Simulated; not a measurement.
# Pt7Rb4Ba3, r2SCAN: a self-consistent calculation at fixed positions

Program: an electronic-structure code (development build), plane waves with its own PAW datasets. The cell is a known structure type with other elements put in, at an estimated volume. It was generated, and needn't be a real material.

## Input

Lengths are in Å, energies in eV and positions fractional. Keys for the starting density, mixing and convergence are left out.

```yaml
crystal:
  lattice:
    - [0.0, 4.607389, 0.0]
    - [8.843145, -2.303695, 0.0]
    - [-1.874693, 2.303695, -8.679411]
  atoms:
    - { symbol: Pt, position: [0.01438, 0.70719, 0.67843] }
    - { symbol: Pt, position: [0.98562, 0.29281, 0.32157] }
    - { symbol: Rb, position: [0.17082, 0.31664, 0.975] }
    - { symbol: Rb, position: [0.82918, 0.68336, 0.025] }
    - { symbol: Pt, position: [0.37646, 0.59916, 0.84624] }
    - { symbol: Pt, position: [0.62354, 0.40084, 0.15376] }
    - { symbol: Ba, position: [0.17458, 0.66246, 0.3133] }
    - { symbol: Ba, position: [0.82542, 0.33754, 0.6867] }
    - { symbol: Pt, position: [0.5, 0.5, 0.5] }
    - { symbol: Ba, position: [0.5, 0.0, 0.0] }
    - { symbol: Rb, position: [0.36204, 0.13328, 0.4092] }
    - { symbol: Rb, position: [0.63796, 0.86672, 0.5908] }
    - { symbol: Pt, position: [0.16957, 0.06637, 0.72723] }
    - { symbol: Pt, position: [0.83043, 0.93363, 0.27277] }
kpoints:
  mp_grid: { grid: [4, 2, 2], shift: [0.0, 0.5, 0.0] }
magnetization:
  spin_polarized: false
scf:
  occupations: { method: fermi_dirac }
  lower_state_search: "off"
hamiltonian:
  pseudopotentials: { kind: paw }
  xc: r2scan
basis:
  ecutwfc: 500
```

## Result

- Free energy: -118760.9580 eV per cell, -8482.9256 eV per atom (its zero depends on the PAW datasets)
- Energy extrapolated to zero smearing: -118760.8816 eV per cell
- Valence electrons: 192
- k-points at the start of the run: 8
- Spin: not polarised

Electrons near each atom are the smooth valence density's integral over a sphere (radii in Å: Pt 1.40, Rb 1.40, Ba 1.40). The spheres may overlap, only waves up to 11 Å⁻¹ are summed, and the values aren't ionic charges.

| Atom | Electrons |
|---|---|
| Pt 1 | 16.89 |
| Pt 2 | 16.89 |
| Rb 3 | 7.73 |
| Rb 4 | 7.73 |
| Pt 5 | 16.98 |
| Pt 6 | 16.98 |
| Ba 7 | 7.41 |
| Ba 8 | 7.41 |
| Pt 9 | 16.81 |
| Ba 10 | 7.33 |
| Rb 11 | 7.66 |
| Rb 12 | 7.66 |
| Pt 13 | 17.04 |
| Pt 14 | 17.04 |

Long-wave Fourier components of the smooth valence density, as its integral over the cell times exp(-iG·r), in electrons:

| h k l | d, Å | Re | Im |
|---|---|---|---|
| 0 0 1 | 8.679 | -13.0 | 0.00 |
| 0 1 0 | 8.644 | -18.7 | 0.00 |
| 0 1 -1 | 6.896 | 19.7 | 0.00 |
| 0 1 1 | 5.565 | -25.0 | 0.00 |
| 1 0 0 | 4.370 | 5.24 | 0.00 |
| 1 -1 1 | 4.370 | 5.23 | 0.00 |
| 0 0 2 | 4.340 | -26.7 | 0.00 |
| 0 2 0 | 4.322 | 9.14 | 0.00 |
| 1 0 1 | 4.257 | 23.4 | 0.00 |
| 1 -1 0 | 4.257 | 23.4 | 0.00 |
| 0 1 -2 | 4.255 | -24.9 | 0.00 |
| 0 2 -1 | 4.243 | -39.0 | 0.00 |
| 1 0 -1 | 3.625 | -34.9 | 0.00 |
| 1 -1 2 | 3.625 | -34.9 | 0.00 |

This state isn't known to be the ground state.
